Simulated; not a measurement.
# Tl6I2O2Cl, PBE: a self-consistent calculation at fixed positions

Program: an electronic-structure code (development build), plane waves with its own PAW datasets. The cell is a crystal's, with a point defect. It was generated, and needn't be a real material.

## Input

Lengths are in Å, energies in eV and positions fractional. Keys for the starting density, mixing and convergence are left out.

```yaml
crystal:
  lattice:
    - [3.490921, 6.273121, 0.105675]
    - [-3.716833, 6.403551, 0.011824]
    - [0.083519, 0.06037, 6.448459]
  atoms:
    - { symbol: Tl, position: [0.159704, 0.167722, 0.229778] }
    - { symbol: Tl, position: [0.837057, 0.295461, 0.737181] }
    - { symbol: Tl, position: [0.69068, 0.160991, 0.257077] }
    - { symbol: Tl, position: [0.835941, 0.844893, 0.760182] }
    - { symbol: Tl, position: [0.162904, 0.675631, 0.24713] }
    - { symbol: Tl, position: [0.318244, 0.82216, 0.74104] }
    - { symbol: I, position: [0.654822, 0.668814, 0.242091] }
    - { symbol: I, position: [0.333527, 0.321515, 0.734674] }
    - { symbol: O, position: [0.994758, 0.01169, 0.018588] }
    - { symbol: O, position: [0.985426, 0.013422, 0.499595] }
    - { symbol: Cl, position: [0.593139, 0.95597, 0.497828] }
kpoints:
  mp_grid: { grid: [3, 3, 3], shift: [0.5, 0.5, 0.5] }
magnetization:
  spin_polarized: false
scf:
  occupations: { method: fermi_dirac }
hamiltonian:
  pseudopotentials: { kind: paw }
  xc: pbe
total_charge: -2
basis:
  ecutwfc: 420
```

## Result

- Free energy: -85884.7126 eV per cell, -7807.7011 eV per atom (its zero depends on the PAW datasets)
- Energy extrapolated to zero smearing: -85884.6598 eV per cell
- Valence electrons: 133
- k-points at the start of the run: 14
- Spin: not polarised

Electrons near each atom are the smooth valence density's integral over a sphere (radii in Å: Tl 1.40, I 1.40, O 0.95, Cl 1.28). The spheres may overlap, only waves up to 11 Å⁻¹ are summed, and the values aren't ionic charges.

| Atom | Electrons |
|---|---|
| Tl 1 | 11.26 |
| Tl 2 | 11.30 |
| Tl 3 | 11.39 |
| Tl 4 | 11.45 |
| Tl 5 | 11.24 |
| Tl 6 | 11.25 |
| I 7 | 15.21 |
| I 8 | 15.18 |
| O 9 | 5.54 |
| O 10 | 5.56 |
| Cl 11 | 6.63 |

Long-wave Fourier components of the smooth valence density, as its integral over the cell times exp(-iG·r), in electrons:

| h k l | d, Å | Re | Im |
|---|---|---|---|
| 0 0 1 | 6.446 | -6.35 | -0.78 |
| 0 1 0 | 6.361 | 17.5 | -0.34 |
| 1 1 0 | 6.334 | 7.65 | 2.46 |
| 1 0 0 | 6.166 | 4.92 | 3.86 |
| 1 1 1 | 4.562 | -6.14 | -3.15 |
| 0 1 -1 | 4.559 | -12.4 | -0.80 |
| 1 0 1 | 4.529 | 13.1 | -3.00 |
| 0 1 1 | 4.497 | 3.99 | 2.04 |
| 1 1 -1 | 4.475 | 13.0 | -3.19 |
| 1 0 -1 | 4.386 | -1.93 | -2.26 |
| 1 2 0 | 3.702 | 13.2 | 0.98 |
| 1 -1 0 | 3.601 | 14.4 | 8.33 |
| 2 1 0 | 3.587 | 19.9 | 1.27 |
| 0 0 2 | 3.223 | -52.2 | -6.57 |

This state isn't known to be the ground state.
